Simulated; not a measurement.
# Ba3Bi3Na3, PBE: a self-consistent calculation at fixed positions

Program: an electronic-structure code (development build), plane waves with its own PAW datasets. The cell is strained, with displaced atoms. It was generated, and needn't be a real material.

## Input

Lengths are in Å, energies in eV and positions fractional. Keys for the starting density, mixing and convergence are left out.

```yaml
crystal:
  lattice:
    - [4.125807, 7.324302, 0.304605]
    - [-4.677952, 7.643083, -0.085568]
    - [0.231216, 0.074941, 5.075927]
  atoms:
    - { symbol: Ba, position: [0.414795, 0.587532, 0.001089] }
    - { symbol: Ba, position: [0.575296, 0.015013, 0.983857] }
    - { symbol: Ba, position: [0.976769, 0.429854, 0.024761] }
    - { symbol: Bi, position: [0.973526, 0.005239, 0.039944] }
    - { symbol: Na, position: [0.238892, 0.023066, 0.51169] }
    - { symbol: Na, position: [0.009812, 0.760334, 0.466724] }
    - { symbol: Na, position: [0.761345, 0.236787, 0.511366] }
    - { symbol: Bi, position: [0.65754, 0.656791, 0.456573] }
    - { symbol: Bi, position: [0.324842, 0.342283, 0.518927] }
kpoints:
  mp_grid: { grid: [3, 3, 4], shift: [0.0, 0.5, 0.0] }
magnetization:
  spin_polarized: false
scf:
  occupations: { method: cold, width: 0.0458 }
  lower_state_search: "off"
hamiltonian:
  pseudopotentials: { kind: paw }
  xc: pbe
basis:
  ecutwfc: 420
```

## Result

- Free energy: -59503.7934 eV per cell, -6611.5326 eV per atom (its zero depends on the PAW datasets)
- Energy extrapolated to zero smearing: -59503.7934 eV per cell
- Valence electrons: 102
- k-points at the start of the run: 19
- Spin: not polarised

Electrons near each atom are the smooth valence density's integral over a sphere (radii in Å: Ba 1.40, Bi 1.40, Na 1.40). The spheres may overlap, only waves up to 11 Å⁻¹ are summed, and the values aren't ionic charges.

| Atom | Electrons |
|---|---|
| Ba 1 | 7.36 |
| Ba 2 | 7.35 |
| Ba 3 | 7.38 |
| Bi 4 | 12.96 |
| Na 5 | 8.26 |
| Na 6 | 8.27 |
| Na 7 | 8.30 |
| Bi 8 | 12.99 |
| Bi 9 | 12.96 |

Long-wave Fourier components of the smooth valence density, as the integral over the cell of the density times exp(-iG·r), in electrons:

| h k l | d, Å | Re | Im |
|---|---|---|---|
| 0 1 0 | 7.815 | 1.92 | -1.69 |
| 1 1 0 | 7.466 | 4.67 | 0.90 |
| 1 0 0 | 7.319 | 3.17 | 1.68 |
| 0 0 1 | 5.059 | -15.8 | -5.64 |
| 1 2 0 | 4.474 | 18.4 | 0.65 |
| 1 -1 0 | 4.379 | 18.9 | -1.61 |
| 0 1 -1 | 4.375 | 4.33 | 1.12 |
| 1 0 1 | 4.355 | 12.4 | -0.90 |
| 1 1 1 | 4.256 | 6.17 | -0.06 |
| 2 1 0 | 4.194 | 19.7 | 9.31 |
| 0 1 1 | 4.129 | 14.3 | 1.27 |
| 1 1 -1 | 4.122 | 10.1 | 3.20 |
| 1 0 -1 | 3.991 | 4.04 | 7.56 |
| 0 2 0 | 3.908 | 5.11 | -4.61 |

This state isn't known to be the ground state.
